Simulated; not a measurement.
# Co3N2, PBE: a self-consistent calculation at fixed positions

Program: an electronic-structure code (development build), plane waves with its own PAW datasets. The cell is a crystal's, with a point defect. It was generated, and needn't be a real material.

## Input

Lengths are in Å, energies in eV and positions fractional. Keys for the starting density, mixing and convergence are left out.

```yaml
crystal:
  lattice:
    - [2.951072, 0.018758, -0.030892]
    - [0.030275, 4.581371, -0.002206]
    - [-0.047031, -0.002081, 4.354536]
  atoms:
    - { symbol: Co, position: [0.010253, 0.295476, 0.271435] }
    - { symbol: Co, position: [0.510777, 0.178731, 0.771064] }
    - { symbol: Co, position: [0.919912, 0.686044, 0.710656] }
    - { symbol: "N", position: [0.95321, 0.990257, 0.967402] }
    - { symbol: "N", position: [0.485178, 0.506003, 0.487081] }
kpoints:
  mp_grid: { grid: [6, 4, 4], shift: [0.5, 0.0, 0.5] }
magnetization:
  spin_polarized: false
scf:
  occupations: { method: fermi_dirac }
  lower_state_search: "off"
hamiltonian:
  pseudopotentials: { kind: paw }
  xc: pbe
basis:
  ecutwfc: 420
```

## Result

- Free energy: -16144.7504 eV per cell, -3228.9501 eV per atom (its zero depends on the PAW datasets)
- Energy extrapolated to zero smearing: -16144.6743 eV per cell
- Valence electrons: 61
- k-points at the start of the run: 48
- Spin: not polarised

Electrons near each atom are the smooth valence density's integral over a sphere (radii in Å: Co 1.39, N 1.02). The spheres may overlap, only waves up to 11 Å⁻¹ are summed, and the values aren't ionic charges.

| Atom | Electrons |
|---|---|
| Co 1 | 16.98 |
| Co 2 | 17.39 |
| Co 3 | 17.38 |
| N 4 | 4.97 |
| N 5 | 4.89 |

Long-wave Fourier components of the smooth valence density, as its integral over the cell times exp(-iG·r), in electrons:

| h k l | d, Å | Re | Im |
|---|---|---|---|
| 0 1 0 | 4.581 | -3.50 | -13.4 |
| 0 0 1 | 4.354 | -3.61 | 14.5 |
| 0 1 -1 | 3.157 | 21.3 | -7.89 |
| 0 1 1 | 3.155 | -3.02 | 2.50 |
| 1 0 0 | 2.950 | 10.7 | 6.73 |
| 1 1 0 | 2.495 | -11.6 | 7.95 |
| 1 0 -1 | 2.467 | 6.86 | 11.8 |
| 1 -1 0 | 2.466 | -1.45 | -8.95 |
| 1 0 1 | 2.419 | -7.02 | -11.8 |
| 0 2 0 | 2.291 | -18.0 | -10.1 |
| 1 1 -1 | 2.182 | 27.1 | 9.55 |
| 0 0 2 | 2.177 | -24.4 | 1.86 |
| 1 -1 -1 | 2.162 | -29.1 | 1.66 |
| 1 1 1 | 2.148 | -23.3 | -6.10 |

This state isn't known to be the ground state.
